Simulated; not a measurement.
# Ti2O4, PBE: a self-consistent calculation at fixed positions

Program: an electronic-structure code (development build), plane waves with its own PAW datasets. The cell matches entry 1530151 of the Crystallography Open Database, at 1.000 times its volume per atom.

## Input

Lengths are in Å, energies in eV and positions fractional. Keys for the starting density, mixing and convergence are left out.

```yaml
crystal:
  lattice:
    - [-1.89, 1.89, 4.755]
    - [1.89, -1.89, 4.755]
    - [1.89, 1.89, -4.755]
  atoms:
    - { symbol: Ti, position: [0.0, 0.0, 0.0] }
    - { symbol: Ti, position: [0.75, 0.25, 0.5] }
    - { symbol: O, position: [0.1775, 0.1775, 0.0] }
    - { symbol: O, position: [0.9275, 0.4275, 0.5] }
    - { symbol: O, position: [0.5725, 0.0725, 0.5] }
    - { symbol: O, position: [0.8225, 0.8225, 0.0] }
kpoints:
  mp_grid: { grid: [5, 5, 7], shift: [0.0, 0.0, 0.5] }
magnetization:
  spin_polarized: false
scf:
  occupations: { method: fermi_dirac }
  lower_state_search: "off"
hamiltonian:
  pseudopotentials: { kind: paw }
  xc: pbe
basis:
  ecutwfc: 420
```

## Result

- Free energy: -7272.8305 eV per cell, -1212.1384 eV per atom (its zero depends on the PAW datasets)
- Energy extrapolated to zero smearing: -7272.8305 eV per cell
- Valence electrons: 48
- k-points at the start of the run: 54
- Spin: not polarised

Electrons near each atom are the smooth valence density's integral over a sphere (radii in Å: Ti 1.40, O 0.95). The spheres may overlap, only waves up to 11 Å⁻¹ are summed, and the values aren't ionic charges.

| Atom | Electrons |
|---|---|
| Ti 1 | 13.05 |
| Ti 2 | 13.05 |
| O 3 | 5.91 |
| O 4 | 5.91 |
| O 5 | 5.91 |
| O 6 | 5.91 |

Long-wave Fourier components of the smooth valence density, as its integral over the cell times exp(-iG·r), in electrons:

| h k l | d, Å | Re | Im |
|---|---|---|---|
| 1 0 -1 | 3.513 | 12.3 | -12.3 |
| 0 1 0 | 3.513 | 12.3 | -12.3 |
| 0 1 -1 | 3.513 | 12.3 | 12.3 |
| 1 0 0 | 3.513 | 12.3 | 12.3 |
| 2 1 -2 | 2.429 | -1.59 | -1.59 |
| 1 2 -2 | 2.429 | -1.59 | 1.59 |
| 1 2 -1 | 2.429 | -1.59 | -1.59 |
| 2 1 -1 | 2.429 | -1.59 | 1.59 |
| 2 2 -2 | 2.377 | 7.82 | 0.00 |
| 2 0 -1 | 2.330 | 2.50 | 0.00 |
| 0 2 -1 | 2.330 | 2.50 | 0.00 |
| 1 1 0 | 2.330 | 2.50 | 0.00 |
| 1 1 -2 | 2.330 | 2.50 | 0.00 |
| 1 -1 1 | 1.890 | 20.5 | 0.00 |

This state isn't known to be the ground state.
